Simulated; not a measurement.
# Sb2I6, r2SCAN: a self-consistent calculation at fixed positions

Program: an electronic-structure code (development build), plane waves with its own PAW datasets. The cell is a known structure type with other elements put in, at an estimated volume. It was generated, and needn't be a real material.

## Input

Lengths are in Å, energies in eV and positions fractional. Keys for the starting density, mixing and convergence are left out.

```yaml
crystal:
  lattice:
    - [3.220174, -2.544804, -6.142694]
    - [-0.000236, 4.104336, -6.142694]
    - [5.254002, 6.649139, 0.0]
  atoms:
    - { symbol: Sb, position: [0.1985, 0.603, 0.5955] }
    - { symbol: Sb, position: [0.8015, 0.397, 0.4045] }
    - { symbol: I, position: [0.4307, 0.8204, 0.2466] }
    - { symbol: I, position: [0.7489, 0.1841, 0.2466] }
    - { symbol: I, position: [0.067, 0.5023, 0.2466] }
    - { symbol: I, position: [0.5693, 0.1796, 0.7534] }
    - { symbol: I, position: [0.2511, 0.8159, 0.7534] }
    - { symbol: I, position: [0.933, 0.4977, 0.7534] }
kpoints:
  mp_grid: { grid: [3, 3, 3], shift: [0.0, 0.0, 0.0] }
magnetization:
  spin_polarized: false
scf:
  occupations: { method: fermi_dirac, width: 0.0768 }
  lower_state_search: "off"
hamiltonian:
  pseudopotentials: { kind: paw }
  xc: r2scan
basis:
  ecutwfc: 500
```

## Result

- Free energy: -58168.3567 eV per cell, -7271.0446 eV per atom (its zero depends on the PAW datasets)
- Energy extrapolated to zero smearing: -58168.3567 eV per cell
- Valence electrons: 132
- k-points at the start of the run: 14
- Spin: not polarised

Electrons near each atom are the smooth valence density's integral over a sphere (radii in Å: Sb 1.40, I 1.40). The spheres may overlap, only waves up to 11 Å⁻¹ are summed, and the values aren't ionic charges.

| Atom | Electrons |
|---|---|
| Sb 1 | 13.11 |
| Sb 2 | 13.11 |
| I 3 | 15.14 |
| I 4 | 15.14 |
| I 5 | 15.14 |
| I 6 | 15.14 |
| I 7 | 15.14 |
| I 8 | 15.14 |

Long-wave Fourier components of the smooth valence density, as its integral over the cell times exp(-iG·r), in electrons:

| h k l | d, Å | Re | Im |
|---|---|---|---|
| 0 0 1 | 7.323 | -20.1 | 0.00 |
| 1 0 0 | 6.143 | 8.05 | 0.00 |
| 0 1 1 | 6.143 | 8.05 | 0.00 |
| 1 1 0 | 6.143 | 8.05 | 0.00 |
| 0 1 0 | 5.529 | -24.4 | 0.00 |
| 1 0 -1 | 5.529 | -24.4 | 0.00 |
| 1 1 1 | 5.528 | -24.4 | 0.00 |
| 1 0 1 | 4.167 | 10.2 | 0.00 |
| 0 1 2 | 4.167 | 10.2 | 0.00 |
| 1 1 -1 | 4.167 | 10.2 | 0.00 |
| 1 -1 -1 | 3.694 | -14.7 | 0.00 |
| 1 2 1 | 3.694 | -14.7 | 0.00 |
| 2 1 0 | 3.694 | -14.7 | 0.00 |
| 0 0 2 | 3.661 | -62.8 | 0.00 |

This state isn't known to be the ground state.
